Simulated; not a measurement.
# O4Cu2Sr2, a composed functional: a self-consistent calculation at fixed positions

Program: an electronic-structure code (development build), plane waves with its own PAW datasets. The cell is a slab in vacuum. It was generated, and needn't be a real material.

## Input

Lengths are in Å, energies in eV and positions fractional. Keys for the starting density, mixing and convergence are left out.

```yaml
crystal:
  lattice:
    - [3.911646, 0.0, 0.0]
    - [0.012914, -8.44411, 0.0]
    - [0.0, 0.0, 20.05352795]
  atoms:
    - { symbol: O, position: [0.73848, 0.133497, 0.42386557] }
    - { symbol: O, position: [0.225767, 0.897478, 0.44829422] }
    - { symbol: O, position: [0.779083, 0.669561, 0.46702431] }
    - { symbol: O, position: [0.235634, 0.445271, 0.57613443] }
    - { symbol: Cu, position: [0.753456, 0.88837, 0.4478086] }
    - { symbol: Cu, position: [0.238604, 0.122213, 0.42609093] }
    - { symbol: Sr, position: [0.730401, 0.40469, 0.49373882] }
    - { symbol: Sr, position: [0.22243, 0.715151, 0.55238707] }
kpoints:
  mp_grid: { grid: [5, 2, 1], shift: [0.5, 0.5, 0.0] }
magnetization:
  spin_polarized: false
scf:
  occupations: { method: fermi_dirac }
  lower_state_search: "off"
hamiltonian:
  pseudopotentials: { kind: paw }
  xc:
    exchange: { pbe: { weight: 1.0, kappa: 0.915, mu: 0.2296 } }
    correlation: pbe
efield:
  axis: 3
  dipole_correction: true
basis:
  ecutwfc: 420
```

## Result

- Free energy: -22639.0007 eV per cell, -2829.8751 eV per atom (its zero depends on the PAW datasets)
- Energy extrapolated to zero smearing: -22638.9269 eV per cell
- Valence electrons: 82
- k-points at the start of the run: 5
- Spin: not polarised

Electrons near each atom are the smooth valence density's integral over a sphere (radii in Å: O 0.95, Cu 1.40, Sr 1.40). The spheres may overlap, only waves up to 11 Å⁻¹ are summed, and the values aren't ionic charges.

| Atom | Electrons |
|---|---|
| O 1 | 5.58 |
| O 2 | 5.62 |
| O 3 | 5.60 |
| O 4 | 5.51 |
| Cu 5 | 18.97 |
| Cu 6 | 18.72 |
| Sr 7 | 8.10 |
| Sr 8 | 8.15 |

Long-wave Fourier components of the smooth valence density, as its integral over the cell times exp(-iG·r), in electrons:

| h k l | d, Å | Re | Im |
|---|---|---|---|
| 0 0 1 | 20.053 | -75.8 | -14.9 |
| 0 0 2 | 10.027 | 58.8 | 27.1 |
| 0 1 0 | 8.444 | 17.8 | 4.83 |
| 0 1 1 | 7.782 | -19.3 | -21.6 |
| 0 1 -1 | 7.782 | -12.5 | 10.5 |
| 0 0 3 | 6.684 | -35.2 | -34.4 |
| 0 1 2 | 6.459 | 15.9 | 35.8 |
| 0 1 -2 | 6.459 | 4.95 | -21.3 |
| 0 1 3 | 5.241 | -8.02 | -44.0 |
| 0 1 -3 | 5.241 | 2.66 | 25.7 |
| 0 0 4 | 5.013 | 10.1 | 36.0 |
| 0 1 4 | 4.311 | -2.83 | 44.3 |
| 0 1 -4 | 4.311 | -8.67 | -24.2 |
| 0 2 0 | 4.222 | 2.10 | 1.52 |

This state isn't known to be the ground state.
